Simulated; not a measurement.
# Os2Pd2, PBE with spin-orbit coupling: a self-consistent calculation at fixed positions

Program: an electronic-structure code (development build), plane waves with its own PAW datasets. The cell is a known structure type with other elements put in, at an estimated volume. It was generated, and needn't be a real material.

## Input

Lengths are in Å, energies in eV and positions fractional. Keys for the starting density, mixing and convergence are left out.

```yaml
crystal:
  lattice:
    - [3.243954, 0.0, 0.0]
    - [0.0, 3.243954, 0.0]
    - [0.0, 0.0, 5.703773]
  atoms:
    - { symbol: Os, position: [0.0, 0.0, 0.25] }
    - { symbol: Os, position: [0.0, 0.0, 0.75] }
    - { symbol: Pd, position: [0.5, 0.0, 0.0] }
    - { symbol: Pd, position: [0.0, 0.5, 0.5] }
kpoints:
  mp_grid: { grid: [6, 6, 3], shift: [0.5, 0.5, 0.5] }
magnetization:
  noncollinear: true
  spin_orbit: true
scf:
  occupations: { method: fermi_dirac, width: 0.013 }
hamiltonian:
  pseudopotentials: { kind: paw_fr }
  xc: pbe
basis:
  ecutwfc: 420
```

## Result

- Free energy: -36761.4950 eV per cell, -9190.3737 eV per atom (its zero depends on the PAW datasets)
- Energy extrapolated to zero smearing: -36761.4939 eV per cell
- Valence electrons: 68
- k-points at the start of the run: 12
- Spin: spinor wavefunctions, with every site's spin moment under 0.01 μB

Electrons near each atom are the smooth valence density's integral over a sphere (radii in Å: Os 1.40, Pd 1.40). The spheres may overlap, only waves up to 11 Å⁻¹ are summed, and the values aren't ionic charges.

| Atom | Electrons |
|---|---|
| Os 1 | 16.15 |
| Os 2 | 16.15 |
| Pd 3 | 19.05 |
| Pd 4 | 19.05 |

Long-wave Fourier components of the smooth valence density, as its integral over the cell times exp(-iG·r), in electrons:

| h k l | d, Å | Re | Im |
|---|---|---|---|
| 0 1 0 | 3.244 | 19.5 | 0.00 |
| 1 0 0 | 3.244 | 19.5 | 0.00 |
| 0 0 2 | 2.852 | 5.00 | 0.00 |
| 0 1 1 | 2.820 | 22.0 | 0.00 |
| 0 1 -1 | 2.820 | 22.0 | 0.00 |
| 1 0 1 | 2.820 | -22.0 | 0.00 |
| 1 0 -1 | 2.820 | -22.0 | 0.00 |
| 1 1 0 | 2.294 | -4.57 | 0.00 |
| 1 -1 0 | 2.294 | -4.57 | 0.00 |
| 0 1 2 | 2.142 | -11.6 | 0.00 |
| 0 1 -2 | 2.142 | -11.6 | 0.00 |
| 1 0 2 | 2.142 | -11.6 | 0.00 |
| 1 0 -2 | 2.142 | -11.6 | 0.00 |
| 1 1 2 | 1.787 | -20.4 | 0.00 |

This state isn't known to be the ground state.
